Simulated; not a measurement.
# Si2La, PBEsol: a self-consistent calculation at fixed positions

Program: an electronic-structure code (development build), plane waves with its own PAW datasets. The cell is a known structure type with other elements put in, at an estimated volume. It was generated, and needn't be a real material.

## Input

Lengths are in Å, energies in eV and positions fractional. Keys for the starting density, mixing and convergence are left out.

```yaml
crystal:
  lattice:
    - [4.162894, 0.0, 0.0]
    - [-2.081447, 3.605173, 0.0]
    - [0.0, 0.0, 4.255403]
  atoms:
    - { symbol: Si, position: [0.3333, 0.6667, 0.5] }
    - { symbol: Si, position: [0.6666, 0.3333, 0.5] }
    - { symbol: La, position: [0.0, 0.0, 0.0] }
kpoints:
  mp_grid: { grid: [5, 5, 4], shift: [0.0, 0.0, 0.0] }
magnetization:
  spin_polarized: false
scf:
  occupations: { method: cold, width: 0.053 }
  lower_state_search: "off"
hamiltonian:
  pseudopotentials: { kind: paw }
  xc: pbesol
basis:
  ecutwfc: 420
```

## Result

- Free energy: -7406.4105 eV per cell, -2468.8035 eV per atom (its zero depends on the PAW datasets)
- Energy extrapolated to zero smearing: -7406.4103 eV per cell
- Valence electrons: 19
- k-points at the start of the run: 27
- Spin: not polarised

Electrons near each atom are the smooth valence density's integral over a sphere (radii in Å: Si 1.40, La 1.40). The spheres may overlap, only waves up to 11 Å⁻¹ are summed, and the values aren't ionic charges.

| Atom | Electrons |
|---|---|
| Si 1 | 3.49 |
| Si 2 | 3.49 |
| La 3 | 8.27 |

Long-wave Fourier components of the smooth valence density, as the integral over the cell of the density times exp(-iG·r), in electrons:

| h k l | d, Å | Re | Im |
|---|---|---|---|
| 0 0 1 | 4.255 | 2.15 | 0.00 |
| 0 1 0 | 3.605 | 3.59 | 0.00 |
| 1 0 0 | 3.605 | 3.59 | 0.00 |
| 1 -1 0 | 3.605 | 3.59 | 0.00 |
| 0 1 1 | 2.751 | 4.15 | 0.00 |
| 0 1 -1 | 2.751 | 4.15 | 0.00 |
| 1 0 1 | 2.751 | 4.15 | 0.00 |
| 1 0 -1 | 2.751 | 4.15 | 0.00 |
| 1 -1 1 | 2.751 | 4.15 | 0.00 |
| 1 -1 -1 | 2.751 | 4.15 | 0.00 |
| 0 0 2 | 2.128 | 1.93 | 0.00 |
| 1 1 0 | 2.081 | 1.83 | 0.00 |
| 1 -2 0 | 2.081 | 1.83 | 0.00 |
| 2 -1 0 | 2.081 | 1.83 | 0.00 |

This state isn't known to be the ground state.
